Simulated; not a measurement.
# Sb2V6, PBE +U: a self-consistent calculation at fixed positions

Program: an electronic-structure code (development build), plane waves with its own PAW datasets. The cell is strained, with displaced atoms. It was generated, and needn't be a real material.

## Input

Lengths are in Å, energies in eV and positions fractional. Keys for the starting density, mixing and convergence are left out.

```yaml
crystal:
  lattice:
    - [5.087968, 0.045026, 0.163378]
    - [0.045026, 4.961308, -0.139305]
    - [0.163378, -0.139305, 5.094178]
  atoms:
    - { symbol: Sb, position: [0.014108, 0.96601, 0.990759] }
    - { symbol: Sb, position: [0.490043, 0.509211, 0.507752] }
    - { symbol: V, position: [0.244672, 0.959042, 0.498585], spin: 2, spin_axis: [0.62673, 0.74566, -0.22627] }
    - { symbol: V, position: [0.515257, 0.760111, 0.002049], spin: 2, spin_axis: [0.10173, -0.32588, -0.93992] }
    - { symbol: V, position: [0.787054, 0.992253, 0.451832], spin: 2, spin_axis: [0.36701, -0.58718, 0.72148] }
    - { symbol: V, position: [0.529681, 0.242517, 0.983794], spin: 2, spin_axis: [-0.59874, 0.47139, 0.64753] }
    - { symbol: V, position: [0.998494, 0.488528, 0.764481], spin: 2, spin_axis: [-0.80707, -0.55916, -0.18967] }
    - { symbol: V, position: [0.006992, 0.498912, 0.23191], spin: 2, spin_axis: [0.7037, 0.68344, 0.1942] }
kpoints:
  mp_grid: { grid: [4, 4, 4], shift: [0.0, 0.5, 0.0] }
magnetization:
  noncollinear: true
  spin_orbit: false
scf:
  occupations: { method: gaussian, width: 0.2094 }
hamiltonian:
  pseudopotentials: { kind: paw }
  xc: pbe
  hubbard:
    sites: [{ species: V, l: d, u_eff: 4.93 }]
    projectors: all-electron-ortho-atomic
basis:
  ecutwfc: 420
```

## Result

- Free energy: -30419.8218 eV per cell, -3802.4777 eV per atom (its zero depends on the PAW datasets)
- Energy extrapolated to zero smearing: -30419.8085 eV per cell
- Valence electrons: 108
- k-points at the start of the run: 64
- Spin: spinor wavefunctions
- Total spin moment of the cell: about (-0.1, -0.1, 0.0) μB

Electrons near each atom are the smooth valence density's integral over a sphere (radii in Å: Sb 1.40, V 1.40). The spheres may overlap, only waves up to 11 Å⁻¹ are summed, and the values aren't ionic charges. The spin moments are the program's own, under a smooth weight round each atom that overlaps its neighbours', so an atom can show some of a neighbour's spin and they needn't add up to the total.

| Atom | Electrons | Spin moment (x, y, z), μB |
|---|---|---|
| Sb 1 | 13.65 | -0.01, -0.01, 0.00 |
| Sb 2 | 13.49 | 0.01, 0.01, 0.00 |
| V 3 | 12.39 | 1.74, 1.79, 0.32 |
| V 4 | 12.39 | 1.76, 1.80, 0.33 |
| V 5 | 12.36 | -1.76, -1.80, -0.33 |
| V 6 | 12.26 | -1.76, -1.80, -0.33 |
| V 7 | 12.37 | -1.77, -1.81, -0.33 |
| V 8 | 12.33 | 1.73, 1.77, 0.32 |

Eigenvalues of the Hubbard occupation matrices (spin and orbital together):

- V 3 3d: 0.04 0.07 0.07 0.09 0.11 0.20 0.79 0.83 0.92 0.93
- V 4 3d: 0.04 0.07 0.07 0.08 0.10 0.25 0.78 0.86 0.91 0.92
- V 5 3d: 0.04 0.06 0.07 0.08 0.09 0.24 0.76 0.89 0.90 0.92
- V 6 3d: 0.03 0.06 0.07 0.08 0.08 0.18 0.77 0.86 0.92 0.94
- V 7 3d: 0.04 0.07 0.07 0.08 0.09 0.26 0.78 0.82 0.91 0.93
- V 8 3d: 0.04 0.07 0.07 0.09 0.09 0.20 0.77 0.86 0.92 0.93

Long-wave Fourier components of the smooth valence density, as its integral over the cell times exp(-iG·r), in electrons:

| h k l | d, Å | Re | Im |
|---|---|---|---|
| 0 0 1 | 5.080 | 2.67 | -1.08 |
| 1 0 0 | 5.079 | 3.13 | 0.60 |
| 0 1 0 | 4.955 | 0.60 | 5.74 |
| 1 0 1 | 3.715 | 3.39 | 1.69 |
| 0 1 -1 | 3.651 | -0.61 | 1.51 |
| 1 1 0 | 3.584 | 5.63 | 1.14 |
| 1 -1 0 | 3.511 | -0.43 | -0.59 |
| 1 0 -1 | 3.481 | -1.05 | 4.32 |
| 0 1 1 | 3.451 | 2.55 | -4.02 |
| 1 -1 1 | 3.010 | -0.85 | -2.88 |
| 1 1 1 | 2.936 | -3.47 | 1.72 |
| 1 1 -1 | 2.921 | -8.10 | 0.55 |
| 1 -1 -1 | 2.780 | -6.98 | -2.69 |
| 0 0 2 | 2.540 | 29.1 | 5.52 |

This state isn't known to be the ground state.
